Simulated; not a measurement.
# O4Na2Mn2, r2SCAN +U: a self-consistent calculation at fixed positions

Program: an electronic-structure code (development build), plane waves with its own PAW datasets. The cell matches entry 1527919 of the Crystallography Open Database, at 1.006 times its volume per atom.

## Input

Lengths are in Å, energies in eV and positions fractional. Keys for the starting density, mixing and convergence are left out.

```yaml
crystal:
  lattice:
    - [4.77868254, 0.0, 0.0]
    - [0.0, 2.85719132, 0.0]
    - [0.0, 0.0, 6.32148571]
  atoms:
    - { symbol: O, position: [0.25, 0.75, 0.875] }
    - { symbol: O, position: [0.75, 0.25, 0.125] }
    - { symbol: Na, position: [0.25, 0.25, 0.125] }
    - { symbol: Na, position: [0.75, 0.75, 0.875] }
    - { symbol: Mn, position: [0.25, 0.25, 0.625] }
    - { symbol: Mn, position: [0.75, 0.75, 0.375] }
    - { symbol: O, position: [0.25, 0.75, 0.375] }
    - { symbol: O, position: [0.75, 0.25, 0.625] }
kpoints:
  mp_grid: { grid: [4, 6, 3], shift: [0.5, 0.0, 0.5] }
magnetization:
  spin_polarized: true
scf:
  occupations: { method: fermi_dirac }
hamiltonian:
  pseudopotentials: { kind: paw }
  xc: r2scan
  hubbard:
    projectors: all-electron-ortho-atomic
    sites: [{ species: Mn, l: d, u_eff: 3.94 }]
basis:
  ecutwfc: 500
```

## Result

- Free energy: -13060.0850 eV per cell, -1632.5106 eV per atom (its zero depends on the PAW datasets)
- Energy extrapolated to zero smearing: -13060.0790 eV per cell
- Valence electrons: 72
- k-points at the start of the run: 36 (the crystal's symmetry wasn't imposed)
- Spin: collinear
- Total spin moment of the cell: about 0.0 μB

Electrons near each atom are the smooth valence density's integral over a sphere (radii in Å: O 0.95, Na 1.40, Mn 1.40). The spheres may overlap, only waves up to 11 Å⁻¹ are summed, and the values aren't ionic charges. The spin moments are the program's own, from other spheres that don't overlap.

| Atom | Electrons | Spin moment, μB |
|---|---|---|
| O 1 | 5.62 | -0.29 |
| O 2 | 5.62 | 0.29 |
| Na 3 | 8.91 | -0.01 |
| Na 4 | 8.91 | 0.01 |
| Mn 5 | 14.12 | 3.90 |
| Mn 6 | 14.12 | -3.90 |
| O 7 | 5.68 | -0.20 |
| O 8 | 5.68 | 0.20 |

Long-wave Fourier components of the smooth valence density, as its integral over the cell times exp(-iG·r), in electrons:

| h k l | d, Å | Re | Im |
|---|---|---|---|
| 0 0 1 | 6.322 | -7.28 | 0.00 |
| 1 0 1 | 3.812 | 5.91 | 0.00 |
| 1 0 -1 | 3.812 | -5.91 | 0.00 |
| 1 0 2 | 2.636 | -15.0 | 0.00 |
| 1 0 -2 | 2.636 | 15.0 | 0.00 |
| 0 1 1 | 2.604 | 4.30 | 0.00 |
| 0 1 -1 | 2.604 | -4.30 | 0.00 |
| 1 1 0 | 2.452 | -14.7 | 0.00 |
| 1 -1 0 | 2.452 | 14.7 | 0.00 |
| 2 0 0 | 2.389 | -44.5 | 0.00 |
| 1 1 1 | 2.286 | 3.73 | 0.00 |
| 1 1 -1 | 2.286 | 3.73 | 0.00 |
| 1 -1 1 | 2.286 | -3.73 | 0.00 |
| 1 -1 -1 | 2.286 | -3.73 | 0.00 |

This state isn't known to be the ground state.
